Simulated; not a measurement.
# Pd4O8Pt, PBE: a self-consistent calculation at fixed positions

Program: an electronic-structure code (development build), plane waves with its own PAW datasets. The cell is a crystal's, with a point defect. It was generated, and needn't be a real material.

## Input

Lengths are in Å, energies in eV and positions fractional. Keys for the starting density, mixing and convergence are left out.

```yaml
crystal:
  lattice:
    - [-1.862491, 5.590276, 3.024431]
    - [5.456495, -1.908305, 3.02666]
    - [1.802363, 1.848177, -3.033191]
  atoms:
    - { symbol: Pd, position: [0.00108, 0.00238, 0.997144] }
    - { symbol: Pd, position: [0.996773, 0.497539, 0.494123] }
    - { symbol: Pd, position: [0.50395, 0.001911, 0.493895] }
    - { symbol: Pd, position: [0.499568, 0.50513, 0.000984] }
    - { symbol: O, position: [0.207308, 0.208129, 0.576413] }
    - { symbol: O, position: [0.20702, 0.707329, 0.088349] }
    - { symbol: O, position: [0.714159, 0.208966, 0.081518] }
    - { symbol: O, position: [0.706044, 0.70691, 0.593572] }
    - { symbol: O, position: [0.285734, 0.289563, 0.408768] }
    - { symbol: O, position: [0.290223, 0.792244, 0.919226] }
    - { symbol: O, position: [0.792409, 0.288131, 0.91076] }
    - { symbol: O, position: [0.790727, 0.792256, 0.406885] }
    - { symbol: Pt, position: [0.361228, 0.153293, 0.114905] }
kpoints:
  mp_grid: { grid: [3, 3, 5], shift: [0.0, 0.5, 0.0] }
magnetization:
  spin_polarized: false
scf:
  occupations: { method: fermi_dirac }
  lower_state_search: "off"
hamiltonian:
  pseudopotentials: { kind: paw }
  xc: pbe
total_charge: 1
basis:
  ecutwfc: 420
```

## Result

- Free energy: -44914.6543 eV per cell, -3454.9734 eV per atom (its zero depends on the PAW datasets)
- Energy extrapolated to zero smearing: -44914.4404 eV per cell
- Valence electrons: 137
- k-points at the start of the run: 23
- Spin: not polarised

Electrons near each atom are the smooth valence density's integral over a sphere (radii in Å: Pd 1.40, O 0.95, Pt 1.40). The spheres may overlap, only waves up to 11 Å⁻¹ are summed, and the values aren't ionic charges.

| Atom | Electrons |
|---|---|
| Pd 1 | 17.22 |
| Pd 2 | 16.89 |
| Pd 3 | 17.46 |
| Pd 4 | 17.19 |
| O 5 | 6.98 |
| O 6 | 6.74 |
| O 7 | 6.90 |
| O 8 | 6.48 |
| O 9 | 7.47 |
| O 10 | 6.77 |
| O 11 | 6.86 |
| O 12 | 6.47 |
| Pt 13 | 18.70 |

Long-wave Fourier components of the smooth valence density, as its integral over the cell times exp(-iG·r), in electrons:

| h k l | d, Å | Re | Im |
|---|---|---|---|
| 1 0 0 | 6.332 | -9.70 | -11.5 |
| 0 1 0 | 6.222 | 9.09 | -13.1 |
| 1 -1 0 | 5.238 | 3.95 | -13.3 |
| 0 0 1 | 3.931 | 10.0 | -9.97 |
| 1 1 0 | 3.919 | -13.0 | 0.11 |
| 0 1 -1 | 3.553 | 11.9 | -2.22 |
| 1 0 -1 | 3.532 | 0.92 | -12.8 |
| 2 -1 0 | 3.212 | -10.7 | 3.62 |
| 1 0 1 | 3.175 | -11.8 | -2.08 |
| 1 -1 1 | 3.173 | 14.1 | -8.94 |
| 1 -2 0 | 3.168 | 10.3 | -4.56 |
| 2 0 0 | 3.166 | 16.3 | 10.6 |
| 0 1 1 | 3.133 | -1.25 | -10.3 |
| 1 -1 -1 | 3.116 | 27.8 | -6.47 |

This state isn't known to be the ground state.
